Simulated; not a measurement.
# Ta2I4O, a composed functional: a self-consistent calculation at fixed positions

Program: an electronic-structure code (development build), plane waves with its own PAW datasets. The cell is a crystal's, with a point defect. It was generated, and needn't be a real material.

## Input

Lengths are in Å, energies in eV and positions fractional. Keys for the starting density, mixing and convergence are left out.

```yaml
crystal:
  lattice:
    - [0.028952, 3.993868, -0.011597]
    - [7.707987, -1.939578, 0.037832]
    - [1.963287, 0.036425, -7.30317]
  atoms:
    - { symbol: Ta, position: [0.012144, 0.998455, 0.711949] }
    - { symbol: Ta, position: [0.984259, 0.99769, 0.291437] }
    - { symbol: I, position: [0.129371, 0.260953, 0.925563] }
    - { symbol: I, position: [0.83998, 0.742543, 0.066727] }
    - { symbol: I, position: [0.160992, 0.314365, 0.410516] }
    - { symbol: I, position: [0.820565, 0.69046, 0.578722] }
    - { symbol: O, position: [0.500903, 0.99544, 0.300694] }
kpoints:
  mp_grid: { grid: [5, 3, 3], shift: [0.0, 0.5, 0.5] }
magnetization:
  spin_polarized: false
scf:
  occupations: { method: fermi_dirac }
  lower_state_search: "off"
hamiltonian:
  pseudopotentials: { kind: paw }
  xc: { exchange: r2scan, correlation: pbe }
total_charge: -1
basis:
  ecutwfc: 500
```

## Result

- Free energy: -50556.9407 eV per cell, -7222.4201 eV per atom (its zero depends on the PAW datasets)
- Energy extrapolated to zero smearing: -50556.8529 eV per cell
- Valence electrons: 101
- k-points at the start of the run: 23
- Spin: not polarised

Electrons near each atom are the smooth valence density's integral over a sphere (radii in Å: Ta 1.40, I 1.40, O 0.95). The spheres may overlap, only waves up to 11 Å⁻¹ are summed, and the values aren't ionic charges.

| Atom | Electrons |
|---|---|
| Ta 1 | 10.93 |
| Ta 2 | 11.30 |
| I 3 | 15.18 |
| I 4 | 15.19 |
| I 5 | 15.20 |
| I 6 | 15.22 |
| O 7 | 5.77 |

Long-wave Fourier components of the smooth valence density, as its integral over the cell times exp(-iG·r), in electrons:

| h k l | d, Å | Re | Im |
|---|---|---|---|
| 0 1 0 | 7.466 | 15.1 | 0.63 |
| 0 0 1 | 7.311 | -6.18 | -5.54 |
| 0 1 1 | 6.054 | 0.09 | -5.21 |
| 0 1 -1 | 4.662 | 1.75 | 4.22 |
| 1 0 0 | 3.870 | 37.8 | 2.37 |
| 1 -1 0 | 3.846 | 44.5 | 3.25 |
| 0 2 1 | 3.733 | -4.76 | -4.76 |
| 0 2 0 | 3.733 | -19.5 | 1.74 |
| 0 1 2 | 3.675 | 14.0 | 4.36 |
| 0 0 2 | 3.656 | 8.59 | 4.73 |
| 1 0 1 | 3.527 | -0.21 | 5.25 |
| 1 -1 -1 | 3.491 | -3.12 | -3.70 |
| 1 0 -1 | 3.323 | 1.88 | -4.26 |
| 1 -1 1 | 3.322 | 4.50 | 5.22 |

This state isn't known to be the ground state.
